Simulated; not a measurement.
# Li15Sn8Cu8, r2SCAN: a self-consistent calculation at fixed positions

Program: an electronic-structure code (development build), plane waves with its own PAW datasets. The cell is a crystal's, with a point defect. It was generated, and needn't be a real material.

## Input

Lengths are in Å, energies in eV and positions fractional. Keys for the starting density, mixing and convergence are left out.

```yaml
crystal:
  lattice:
    - [-6.38767, 0.259361, -0.207778]
    - [-3.141528, 6.604435, 9.37132]
    - [2.830585, 6.422382, -3.106052]
  atoms:
    - { symbol: Li, position: [0.420449, 0.385724, 0.121051] }
    - { symbol: Li, position: [0.243226, 0.786088, 0.247068] }
    - { symbol: Li, position: [0.879559, 0.887681, 0.629224] }
    - { symbol: Li, position: [0.541191, 0.991155, 0.037736] }
    - { symbol: Li, position: [0.133449, 0.119595, 0.374981] }
    - { symbol: Li, position: [0.738739, 0.259914, 0.710169] }
    - { symbol: Li, position: [0.986923, 0.501529, 0.494754] }
    - { symbol: Li, position: [0.639515, 0.615803, 0.874825] }
    - { symbol: Sn, position: [0.979446, 0.990421, 0.971574] }
    - { symbol: Sn, position: [0.455004, 0.496712, 0.467763] }
    - { symbol: Sn, position: [0.752089, 0.782499, 0.265525] }
    - { symbol: Sn, position: [0.63981, 0.139724, 0.352433] }
    - { symbol: Sn, position: [0.28669, 0.230581, 0.745694] }
    - { symbol: Sn, position: [0.898007, 0.400436, 0.157215] }
    - { symbol: Sn, position: [0.144146, 0.619188, 0.841173] }
    - { symbol: Sn, position: [0.36135, 0.868132, 0.594922] }
    - { symbol: Cu, position: [0.029984, 0.555476, 0.16031] }
    - { symbol: Cu, position: [0.964473, 0.944702, 0.347189] }
    - { symbol: Cu, position: [0.578442, 0.059355, 0.721836] }
    - { symbol: Cu, position: [0.20407, 0.196457, 0.040981] }
    - { symbol: Cu, position: [0.82331, 0.296206, 0.434061] }
    - { symbol: Cu, position: [0.435179, 0.451775, 0.82041] }
    - { symbol: Cu, position: [0.652327, 0.700863, 0.512903] }
    - { symbol: Cu, position: [0.336538, 0.804168, 0.956352] }
    - { symbol: Li, position: [0.701476, 0.180634, 0.075674] }
    - { symbol: Li, position: [0.15044, 0.686818, 0.546947] }
    - { symbol: Li, position: [0.435095, 0.916634, 0.274107] }
    - { symbol: Li, position: [0.288131, 0.334824, 0.417207] }
    - { symbol: Li, position: [0.917935, 0.435681, 0.792319] }
    - { symbol: Li, position: [0.534067, 0.568614, 0.146501] }
    - { symbol: Li, position: [0.821545, 0.830426, 0.944504] }
kpoints:
  mp_grid: { grid: [3, 2, 3], shift: [0.0, 0.5, 0.5] }
magnetization:
  spin_polarized: false
scf:
  occupations: { method: cold, width: 0.1286 }
  lower_state_search: "off"
hamiltonian:
  pseudopotentials: { kind: paw }
  xc: r2scan
basis:
  ecutwfc: 500
```

## Result

- Free energy: -104439.0337 eV per cell, -3369.0011 eV per atom (its zero depends on the PAW datasets)
- Energy extrapolated to zero smearing: -104439.0330 eV per cell
- Valence electrons: 309
- k-points at the start of the run: 9
- Spin: not polarised

Electrons near each atom are the smooth valence density's integral over a sphere (radii in Å: Li 1.40, Sn 1.40, Cu 1.40). The spheres may overlap, only waves up to 11 Å⁻¹ are summed, and the values aren't ionic charges.

| Atom | Electrons |
|---|---|
| Li 1 | 2.73 |
| Li 2 | 2.86 |
| Li 3 | 2.68 |
| Li 4 | 2.76 |
| Li 5 | 2.62 |
| Li 6 | 2.65 |
| Li 7 | 2.67 |
| Li 8 | 2.69 |
| Sn 9 | 12.33 |
| Sn 10 | 12.26 |
| Sn 11 | 12.47 |
| Sn 12 | 12.37 |
| Sn 13 | 12.33 |
| Sn 14 | 12.53 |
| Sn 15 | 12.38 |
| Sn 16 | 12.32 |
| Cu 17 | 18.65 |
| Cu 18 | 18.60 |
| Cu 19 | 18.52 |
| Cu 20 | 18.31 |
| Cu 21 | 18.53 |
| Cu 22 | 18.52 |
| Cu 23 | 18.51 |
| Cu 24 | 18.36 |
| Li 25 | 2.90 |
| Li 26 | 2.96 |
| Li 27 | 3.08 |
| Li 28 | 2.97 |
| Li 29 | 2.66 |
| Li 30 | 2.80 |
| Li 31 | 2.88 |

Long-wave Fourier components of the smooth valence density, as its integral over the cell times exp(-iG·r), in electrons:

| h k l | d, Å | Re | Im |
|---|---|---|---|
| 0 1 0 | 11.355 | -0.04 | 3.05 |
| 0 0 1 | 7.192 | -0.20 | -8.38 |
| 0 1 1 | 6.517 | -1.65 | -0.69 |
| 1 1 0 | 5.906 | 1.48 | 5.36 |
| 1 0 0 | 5.793 | -5.84 | -1.14 |
| 0 1 -1 | 5.714 | -6.10 | -5.42 |
| 0 2 0 | 5.678 | 0.69 | 5.24 |
| 1 0 -1 | 5.546 | -14.4 | 2.40 |
| 1 1 -1 | 5.351 | 0.43 | 1.42 |
| 1 2 0 | 4.819 | 11.9 | 7.31 |
| 0 2 1 | 4.807 | 23.0 | -2.82 |
| 1 -1 -1 | 4.682 | -1.82 | -4.39 |
| 1 -1 0 | 4.641 | -3.39 | 12.2 |
| 1 2 -1 | 4.350 | 4.57 | 31.0 |

This state isn't known to be the ground state.
